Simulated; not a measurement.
# KMgF3, PBE: a self-consistent calculation at fixed positions

Program: an electronic-structure code (development build), plane waves with its own PAW datasets. The cell is strained, with displaced atoms. It was generated, and needn't be a real material.

## Input

Lengths are in Å, energies in eV and positions fractional. Keys for the starting density, mixing and convergence are left out.

```yaml
crystal:
  lattice:
    - [3.979334, 0.000141, -0.003813]
    - [0.000141, 3.979954, -0.000517]
    - [-0.003813, -0.000517, 3.97178]
  atoms:
    - { symbol: K, position: [0.503632, 0.453132, 0.530447] }
    - { symbol: Mg, position: [0.99498, 0.94457, 0.967113] }
    - { symbol: F, position: [0.458793, 0.995879, 0.017265] }
    - { symbol: F, position: [0.97523, 0.461898, 0.990063] }
    - { symbol: F, position: [0.981873, 0.988234, 0.5096] }
kpoints:
  mp_grid: { grid: [5, 5, 5], shift: [0.0, 0.0, 0.5] }
magnetization:
  spin_polarized: false
scf:
  occupations: { method: fermi_dirac }
  lower_state_search: "off"
hamiltonian:
  pseudopotentials: { kind: paw }
  xc: pbe
basis:
  ecutwfc: 420
```

## Result

- Free energy: -5894.3307 eV per cell, -1178.8661 eV per atom (its zero depends on the PAW datasets)
- Energy extrapolated to zero smearing: -5894.3307 eV per cell
- Valence electrons: 40
- k-points at the start of the run: 63
- Spin: not polarised

Electrons near each atom are the smooth valence density's integral over a sphere (radii in Å: K 1.40, Mg 1.40, F 0.96). The spheres may overlap, only waves up to 11 Å⁻¹ are summed, and the values aren't ionic charges.

| Atom | Electrons |
|---|---|
| K 1 | 7.89 |
| Mg 2 | 10.16 |
| F 3 | 6.77 |
| F 4 | 6.76 |
| F 5 | 6.78 |

Long-wave Fourier components of the smooth valence density, as its integral over the cell times exp(-iG·r), in electrons:

| h k l | d, Å | Re | Im |
|---|---|---|---|
| 0 1 0 | 3.980 | 7.77 | 0.01 |
| 1 0 0 | 3.979 | 7.91 | 0.45 |
| 0 0 1 | 3.972 | 7.73 | 2.90 |
| 1 1 0 | 2.814 | 6.17 | 1.26 |
| 1 -1 0 | 2.814 | 5.88 | -4.24 |
| 1 0 -1 | 2.814 | 6.54 | -2.80 |
| 0 1 -1 | 2.812 | 5.76 | 2.24 |
| 0 1 1 | 2.811 | 5.45 | 2.04 |
| 1 0 1 | 2.808 | 5.92 | 0.69 |
| 1 1 -1 | 2.298 | -10.2 | -5.01 |
| 1 -1 -1 | 2.297 | -11.8 | -4.05 |
| 1 -1 1 | 2.295 | -10.8 | 0.73 |
| 1 1 1 | 2.295 | -11.7 | -0.25 |
| 0 2 0 | 1.990 | 18.3 | 7.95 |

This state isn't known to be the ground state.
